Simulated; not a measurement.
# NiBa2W, r2SCAN: a self-consistent calculation at fixed positions

Program: an electronic-structure code (development build), plane waves with its own PAW datasets. The cell is a known structure type with other elements put in, at an estimated volume. It was generated, and needn't be a real material.

## Input

Lengths are in Å, energies in eV and positions fractional. Keys for the starting density, mixing and convergence are left out.

```yaml
crystal:
  lattice:
    - [4.225839, 0.0, 0.0]
    - [-2.112919, 3.659685, 0.0]
    - [0.0, -2.439787, 7.170071]
  atoms:
    - { symbol: Ni, position: [0.5, 0.0, 0.5] }
    - { symbol: Ba, position: [0.24004, 0.48008, 0.72012] }
    - { symbol: Ba, position: [0.75996, 0.51992, 0.27988] }
    - { symbol: W, position: [0.0, 0.0, 0.0] }
kpoints:
  mp_grid: { grid: [5, 5, 3], shift: [0.0, 0.5, 0.0] }
magnetization:
  spin_polarized: false
scf:
  occupations: { method: fermi_dirac }
  lower_state_search: "off"
hamiltonian:
  pseudopotentials: { kind: paw }
  xc: r2scan
basis:
  ecutwfc: 500
```

## Result

- Free energy: -28164.3567 eV per cell, -7041.0892 eV per atom (its zero depends on the PAW datasets)
- Energy extrapolated to zero smearing: -28164.2466 eV per cell
- Valence electrons: 52
- k-points at the start of the run: 24
- Spin: not polarised

Electrons near each atom are the smooth valence density's integral over a sphere (radii in Å: Ni 1.38, Ba 1.40, W 1.40). The spheres may overlap, only waves up to 11 Å⁻¹ are summed, and the values aren't ionic charges.

| Atom | Electrons |
|---|---|
| Ni 1 | 17.56 |
| Ba 2 | 7.52 |
| Ba 3 | 7.52 |
| W 4 | 12.18 |

Long-wave Fourier components of the smooth valence density, as its integral over the cell times exp(-iG·r), in electrons:

| h k l | d, Å | Re | Im |
|---|---|---|---|
| 0 0 1 | 7.170 | -7.66 | 0.00 |
| 0 1 -1 | 3.608 | -5.49 | 0.00 |
| 1 0 0 | 3.608 | -5.49 | 0.00 |
| 1 -1 0 | 3.608 | -5.49 | 0.00 |
| 0 0 2 | 3.585 | 15.0 | 0.00 |
| 1 -1 1 | 3.465 | 14.5 | 0.00 |
| 0 1 0 | 3.465 | 14.5 | 0.00 |
| 1 0 -1 | 3.465 | 14.5 | 0.00 |
| 0 1 -2 | 3.026 | 27.8 | 0.00 |
| 1 0 1 | 3.026 | 27.8 | 0.00 |
| 1 -1 -1 | 3.026 | 27.8 | 0.00 |
| 1 0 -2 | 2.788 | -4.71 | 0.00 |
| 1 -1 2 | 2.788 | -4.71 | 0.00 |
| 0 1 1 | 2.788 | -4.71 | 0.00 |

This state isn't known to be the ground state.
